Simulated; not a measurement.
# Os4Se8, PBE: a self-consistent calculation at fixed positions

Program: an electronic-structure code (development build), plane waves with its own PAW datasets. The cell matches entry 9012407 of the Crystallography Open Database, at 1.034 times its volume per atom.

## Input

Lengths are in Å, energies in eV and positions fractional. Keys for the starting density, mixing and convergence are left out.

```yaml
crystal:
  lattice:
    - [6.01217, 0.0, 0.0]
    - [0.0, 6.01217, 0.0]
    - [0.0, 0.0, 6.01217]
  atoms:
    - { symbol: Os, position: [0.0, 0.0, 0.0] }
    - { symbol: Os, position: [0.5, 0.0, 0.5] }
    - { symbol: Os, position: [0.5, 0.5, 0.0] }
    - { symbol: Os, position: [0.0, 0.5, 0.5] }
    - { symbol: Se, position: [0.382, 0.382, 0.382] }
    - { symbol: Se, position: [0.118, 0.618, 0.882] }
    - { symbol: Se, position: [0.882, 0.118, 0.618] }
    - { symbol: Se, position: [0.618, 0.882, 0.118] }
    - { symbol: Se, position: [0.618, 0.618, 0.618] }
    - { symbol: Se, position: [0.882, 0.382, 0.118] }
    - { symbol: Se, position: [0.118, 0.882, 0.382] }
    - { symbol: Se, position: [0.382, 0.118, 0.882] }
kpoints:
  mp_grid: { grid: [3, 3, 3], shift: [0.5, 0.5, 0.5] }
magnetization:
  spin_polarized: false
scf:
  occupations: { method: fermi_dirac }
  lower_state_search: "off"
hamiltonian:
  pseudopotentials: { kind: paw }
  xc: pbe
basis:
  ecutwfc: 420
```

## Result

- Free energy: -89292.7405 eV per cell, -7441.0617 eV per atom (its zero depends on the PAW datasets)
- Energy extrapolated to zero smearing: -89292.7377 eV per cell
- Valence electrons: 192
- k-points at the start of the run: 4
- Spin: not polarised

Electrons near each atom are the smooth valence density's integral over a sphere (radii in Å: Os 1.40, Se 1.40). The spheres may overlap, only waves up to 11 Å⁻¹ are summed, and the values aren't ionic charges.

| Atom | Electrons |
|---|---|
| Os 1 | 15.04 |
| Os 2 | 15.04 |
| Os 3 | 15.04 |
| Os 4 | 15.04 |
| Se 5 | 15.29 |
| Se 6 | 15.29 |
| Se 7 | 15.29 |
| Se 8 | 15.29 |
| Se 9 | 15.29 |
| Se 10 | 15.29 |
| Se 11 | 15.29 |
| Se 12 | 15.29 |

Long-wave Fourier components of the smooth valence density, as the integral over the cell of the density times exp(-iG·r), in electrons:

| h k l | d, Å | Re | Im |
|---|---|---|---|
| 1 1 1 | 3.471 | 3.87 | 0.00 |
| 1 1 -1 | 3.471 | 3.87 | 0.00 |
| 1 -1 1 | 3.471 | 3.87 | 0.00 |
| 1 -1 -1 | 3.471 | 3.87 | 0.00 |
| 0 0 2 | 3.006 | 44.1 | 0.00 |
| 0 2 0 | 3.006 | 44.1 | 0.00 |
| 2 0 0 | 3.006 | 44.1 | 0.00 |
| 0 2 1 | 2.689 | 53.9 | 0.00 |
| 0 2 -1 | 2.689 | -53.9 | 0.00 |
| 1 0 2 | 2.689 | 53.9 | 0.00 |
| 1 0 -2 | 2.689 | -53.9 | 0.00 |
| 2 1 0 | 2.689 | 53.9 | 0.00 |
| 2 -1 0 | 2.689 | -53.9 | 0.00 |
| 1 1 2 | 2.454 | -37.2 | 0.00 |

This state isn't known to be the ground state.
